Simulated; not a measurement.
# PtRb2Cl6, PBE: a self-consistent calculation at fixed positions

Program: an electronic-structure code (development build), plane waves with its own PAW datasets. The cell is strained, with displaced atoms. It was generated, and needn't be a real material.

## Input

Lengths are in Å, energies in eV and positions fractional. Keys for the starting density, mixing and convergence are left out.

```yaml
crystal:
  lattice:
    - [-0.004559, 4.940749, 4.961067]
    - [5.19211, -0.101792, 5.0583]
    - [5.127908, 4.97378, -0.03759]
  atoms:
    - { symbol: Pt, position: [0.98715, 0.032879, 0.994743] }
    - { symbol: Rb, position: [0.278376, 0.235558, 0.253584] }
    - { symbol: Rb, position: [0.751866, 0.752325, 0.761339] }
    - { symbol: Cl, position: [0.751312, 0.23854, 0.240964] }
    - { symbol: Cl, position: [0.235631, 0.740326, 0.246958] }
    - { symbol: Cl, position: [0.253452, 0.775707, 0.756131] }
    - { symbol: Cl, position: [0.739478, 0.228836, 0.785869] }
    - { symbol: Cl, position: [0.228086, 0.233699, 0.758775] }
    - { symbol: Cl, position: [0.747861, 0.788439, 0.212628] }
kpoints:
  mp_grid: { grid: [3, 3, 3], shift: [0.0, 0.5, 0.5] }
magnetization:
  spin_polarized: false
scf:
  occupations: { method: fermi_dirac }
  lower_state_search: "off"
hamiltonian:
  pseudopotentials: { kind: paw }
  xc: pbe
basis:
  ecutwfc: 420
```

## Result

- Free energy: -25545.1843 eV per cell, -2838.3538 eV per atom (its zero depends on the PAW datasets)
- Energy extrapolated to zero smearing: -25545.1837 eV per cell
- Valence electrons: 78
- k-points at the start of the run: 14
- Spin: not polarised

Electrons near each atom are the smooth valence density's integral over a sphere (radii in Å: Pt 1.40, Rb 1.40, Cl 1.28). The spheres may overlap, only waves up to 11 Å⁻¹ are summed, and the values aren't ionic charges.

| Atom | Electrons |
|---|---|
| Pt 1 | 17.00 |
| Rb 2 | 7.44 |
| Rb 3 | 7.44 |
| Cl 4 | 6.21 |
| Cl 5 | 6.14 |
| Cl 6 | 6.13 |
| Cl 7 | 6.24 |
| Cl 8 | 6.30 |
| Cl 9 | 6.18 |

Long-wave Fourier components of the smooth valence density, as its integral over the cell times exp(-iG·r), in electrons:

| h k l | d, Å | Re | Im |
|---|---|---|---|
| 0 1 0 | 5.950 | 19.7 | -3.17 |
| 0 0 1 | 5.852 | 19.4 | 0.46 |
| 1 0 0 | 5.798 | 14.9 | 1.36 |
| 1 1 1 | 5.791 | 19.6 | -1.29 |
| 0 1 1 | 5.162 | 12.6 | -1.90 |
| 1 1 0 | 5.027 | 12.5 | 0.09 |
| 1 0 1 | 5.006 | 12.5 | 5.52 |
| 1 2 1 | 3.622 | 13.7 | -2.32 |
| 1 -1 0 | 3.618 | 12.9 | 3.34 |
| 0 1 -1 | 3.596 | 14.0 | -2.94 |
| 1 0 -1 | 3.581 | 13.5 | 1.96 |
| 1 1 2 | 3.570 | 13.7 | -0.08 |
| 2 1 1 | 3.501 | 13.4 | -5.35 |
| 0 2 1 | 3.126 | 8.16 | -4.07 |

This state isn't known to be the ground state.
